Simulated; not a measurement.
# Ga3MoPd2, PBE: a self-consistent calculation at fixed positions

Program: an electronic-structure code (development build), plane waves with its own PAW datasets. The cell is a known structure type with other elements put in, then strained and with its atoms displaced. It was generated, and needn't be a real material.

## Input

Lengths are in Å, energies in eV and positions fractional. Keys for the starting density, mixing and convergence are left out.

```yaml
crystal:
  lattice:
    - [5.232292, -0.009005, 0.008115]
    - [-2.623944, 4.536913, 0.004704]
    - [0.006374, 0.007946, 4.114781]
  atoms:
    - { symbol: Ga, position: [0.504738, 0.017612, 0.520901] }
    - { symbol: Ga, position: [0.519402, 0.48459, 0.514438] }
    - { symbol: Ga, position: [0.991413, 0.499411, 0.479253] }
    - { symbol: Mo, position: [0.000217, 0.009152, 0.985813] }
    - { symbol: Pd, position: [0.336325, 0.671316, 0.988909] }
    - { symbol: Pd, position: [0.669852, 0.345202, 0.036616] }
kpoints:
  mp_grid: { grid: [4, 4, 5], shift: [0.0, 0.5, 0.5] }
magnetization:
  spin_polarized: false
scf:
  occupations: { method: fermi_dirac }
  lower_state_search: "off"
hamiltonian:
  pseudopotentials: { kind: paw }
  xc: pbe
basis:
  ecutwfc: 420
```

## Result

- Free energy: -30249.8404 eV per cell, -5041.6401 eV per atom (its zero depends on the PAW datasets)
- Energy extrapolated to zero smearing: -30249.7428 eV per cell
- Valence electrons: 89
- k-points at the start of the run: 40
- Spin: not polarised

Electrons near each atom are the smooth valence density's integral over a sphere (radii in Å: Ga 1.40, Mo 1.40, Pd 1.40). The spheres may overlap, only waves up to 11 Å⁻¹ are summed, and the values aren't ionic charges.

| Atom | Electrons |
|---|---|
| Ga 1 | 12.36 |
| Ga 2 | 12.42 |
| Ga 3 | 12.41 |
| Mo 4 | 12.15 |
| Pd 5 | 17.48 |
| Pd 6 | 17.63 |

Long-wave Fourier components of the smooth valence density, as its integral over the cell times exp(-iG·r), in electrons:

| h k l | d, Å | Re | Im |
|---|---|---|---|
| 1 -1 0 | 4.538 | -14.7 | -3.64 |
| 0 1 0 | 4.532 | -15.6 | -2.10 |
| 1 0 0 | 4.525 | -14.9 | 2.49 |
| 0 0 1 | 4.115 | 6.56 | -0.39 |
| 0 1 1 | 3.052 | 2.04 | 5.77 |
| 1 0 1 | 3.051 | 8.18 | -3.54 |
| 1 -1 1 | 3.050 | 2.76 | 5.83 |
| 1 -1 -1 | 3.047 | 8.68 | 1.19 |
| 0 1 -1 | 3.041 | 7.48 | -1.04 |
| 1 0 -1 | 3.037 | 2.12 | -0.28 |
| 1 -2 0 | 2.620 | 19.2 | 3.90 |
| 2 -1 0 | 2.616 | 19.3 | 3.00 |
| 1 1 0 | 2.613 | 18.7 | -1.37 |
| 2 -2 0 | 2.269 | 17.8 | -1.25 |

This state isn't known to be the ground state.
